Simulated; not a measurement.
# As2Mn2Tl, PBE: a self-consistent calculation at fixed positions

Program: an electronic-structure code (development build), plane waves with its own PAW datasets. The cell is a known structure type with other elements put in, at an estimated volume. It was generated, and needn't be a real material.

## Input

Lengths are in Å, energies in eV and positions fractional. Keys for the starting density, mixing and convergence are left out.

```yaml
crystal:
  lattice:
    - [2.14672397, 3.71823178, 0.0]
    - [-2.14672397, 3.71823178, 0.0]
    - [0.0, 0.0, 7.07514742]
  atoms:
    - { symbol: As, position: [0.3333, 0.3334, 0.26] }
    - { symbol: As, position: [0.6667, 0.6666, 0.74] }
    - { symbol: Mn, position: [0.3333, 0.3334, 0.62], spin: 4.5, spin_axis: [-0.40576, -0.07811, -0.91064] }
    - { symbol: Mn, position: [0.6667, 0.6666, 0.38], spin: 4.5, spin_axis: [0.11378, 0.65456, 0.7474] }
    - { symbol: Tl, position: [0.0, 0.0, 0.0] }
kpoints:
  mp_grid: { grid: [5, 5, 3], shift: [0.0, 0.0, 0.5] }
magnetization:
  noncollinear: true
  spin_orbit: false
scf:
  occupations: { method: fermi_dirac }
hamiltonian:
  pseudopotentials: { kind: paw }
  xc: pbe
basis:
  ecutwfc: 420
```

## Result

- Free energy: -28953.9114 eV per cell, -5790.7823 eV per atom (its zero depends on the PAW datasets)
- Energy extrapolated to zero smearing: -28953.8625 eV per cell
- Valence electrons: 73
- k-points at the start of the run: 24
- Spin: spinor wavefunctions
- Total spin moment of the cell: about (0.0, 0.0, 0.0) μB

Electrons near each atom are the smooth valence density's integral over a sphere (radii in Å: As 1.40, Mn 1.40, Tl 1.40). The spheres may overlap, only waves up to 11 Å⁻¹ are summed, and the values aren't ionic charges. The spin moments are the program's own, under a smooth weight round each atom that overlaps its neighbours', so an atom can show some of a neighbour's spin and they needn't add up to the total.

| Atom | Electrons | Spin moment (x, y, z), μB |
|---|---|---|
| As 1 | 14.11 | -0.01, -0.01, -0.03 |
| As 2 | 14.11 | 0.01, 0.01, 0.03 |
| Mn 3 | 14.11 | -0.96, -1.35, -3.07 |
| Mn 4 | 14.11 | 0.96, 1.36, 3.07 |
| Tl 5 | 11.24 | 0.00, 0.00, 0.00 |

Long-wave Fourier components of the smooth valence density, as its integral over the cell times exp(-iG·r), in electrons:

| h k l | d, Å | Re | Im |
|---|---|---|---|
| 0 0 1 | 7.075 | -10.5 | 0.00 |
| 0 1 0 | 3.718 | -14.6 | 0.00 |
| 1 0 0 | 3.718 | -14.5 | 0.00 |
| 1 1 0 | 3.718 | -14.5 | 0.00 |
| 0 0 2 | 3.538 | -12.4 | 0.00 |
| 0 1 1 | 3.291 | 10.6 | 0.00 |
| 0 1 -1 | 3.291 | 21.8 | 0.00 |
| 1 0 1 | 3.291 | 10.6 | 0.00 |
| 1 0 -1 | 3.291 | 21.8 | 0.00 |
| 1 1 1 | 3.291 | 21.8 | 0.00 |
| 1 1 -1 | 3.291 | 10.6 | 0.00 |
| 0 1 2 | 2.563 | -0.08 | 0.00 |
| 0 1 -2 | 2.563 | 28.1 | 0.00 |
| 1 0 2 | 2.563 | -0.09 | 0.00 |

This state isn't known to be the ground state.
